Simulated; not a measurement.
# Sm2Cs2Se6Zn2, PBE: a self-consistent calculation at fixed positions

Program: an electronic-structure code (development build), plane waves with its own PAW datasets. The cell is strained, with displaced atoms. It was generated, and needn't be a real material.

## Input

Lengths are in Å, energies in eV and positions fractional. Keys for the starting density, mixing and convergence are left out.

```yaml
crystal:
  lattice:
    - [4.346798, 0.00788, -0.039255]
    - [2.158599, -8.21186, -0.032179]
    - [0.103925, -0.017691, -11.379021]
  atoms:
    - { symbol: Sm, position: [0.049149, 0.003503, 0.019252] }
    - { symbol: Sm, position: [0.973085, 0.016786, 0.485925] }
    - { symbol: Cs, position: [0.666949, 0.49414, 0.746799] }
    - { symbol: Cs, position: [0.243162, 0.478924, 0.254702] }
    - { symbol: Se, position: [0.311855, 0.24428, 0.931193] }
    - { symbol: Se, position: [0.551733, 0.777755, 0.417587] }
    - { symbol: Se, position: [0.604286, 0.764599, 0.042941] }
    - { symbol: Se, position: [0.335612, 0.203941, 0.57836] }
    - { symbol: Se, position: [0.076714, 0.890393, 0.752229] }
    - { symbol: Se, position: [0.941865, 0.12526, 0.246719] }
    - { symbol: Zn, position: [0.458362, 0.078852, 0.759372] }
    - { symbol: Zn, position: [0.55663, 0.936527, 0.258925] }
kpoints:
  mp_grid: { grid: [4, 3, 2], shift: [0.5, 0.0, 0.0] }
magnetization:
  spin_polarized: false
scf:
  occupations: { method: fermi_dirac }
  lower_state_search: "off"
hamiltonian:
  pseudopotentials: { kind: paw }
  xc: pbe
basis:
  ecutwfc: 420
```

## Result

- Free energy: -67289.2844 eV per cell, -5607.4404 eV per atom (its zero depends on the PAW datasets)
- Energy extrapolated to zero smearing: -67288.4577 eV per cell
- Valence electrons: 170
- k-points at the start of the run: 12
- Spin: not polarised

Electrons near each atom are the smooth valence density's integral over a sphere (radii in Å: Sm 1.40, Cs 1.40, Se 1.40, Zn 1.40). The spheres may overlap, only waves up to 11 Å⁻¹ are summed, and the values aren't ionic charges.

| Atom | Electrons |
|---|---|
| Sm 1 | 13.67 |
| Sm 2 | 13.65 |
| Cs 3 | 6.69 |
| Cs 4 | 6.69 |
| Se 5 | 15.06 |
| Se 6 | 15.11 |
| Se 7 | 14.95 |
| Se 8 | 15.15 |
| Se 9 | 14.97 |
| Se 10 | 15.11 |
| Zn 11 | 11.31 |
| Zn 12 | 11.26 |

Long-wave Fourier components of the smooth valence density, as the integral over the cell of the density times exp(-iG·r), in electrons:

| h k l | d, Å | Re | Im |
|---|---|---|---|
| 0 0 1 | 11.378 | 2.07 | -1.05 |
| 0 1 0 | 8.216 | 65.3 | -4.77 |
| 0 1 1 | 6.671 | 9.41 | -0.62 |
| 0 1 -1 | 6.651 | -16.3 | 2.90 |
| 0 0 2 | 5.689 | -0.13 | 5.47 |
| 0 1 2 | 4.684 | -4.66 | 3.28 |
| 0 1 -2 | 4.670 | 6.09 | 3.96 |
| 1 0 0 | 4.205 | -9.73 | -13.9 |
| 1 1 0 | 4.198 | -11.1 | -16.4 |
| 0 2 0 | 4.108 | -2.95 | -3.78 |
| 1 0 1 | 3.966 | 23.7 | -4.44 |
| 1 1 1 | 3.962 | -16.9 | -5.56 |
| 1 0 -1 | 3.923 | -19.4 | -0.49 |
| 1 1 -1 | 3.915 | 10.5 | 1.17 |

This state isn't known to be the ground state. Spin polarisation was switched off, and a magnetic state may lie much lower.
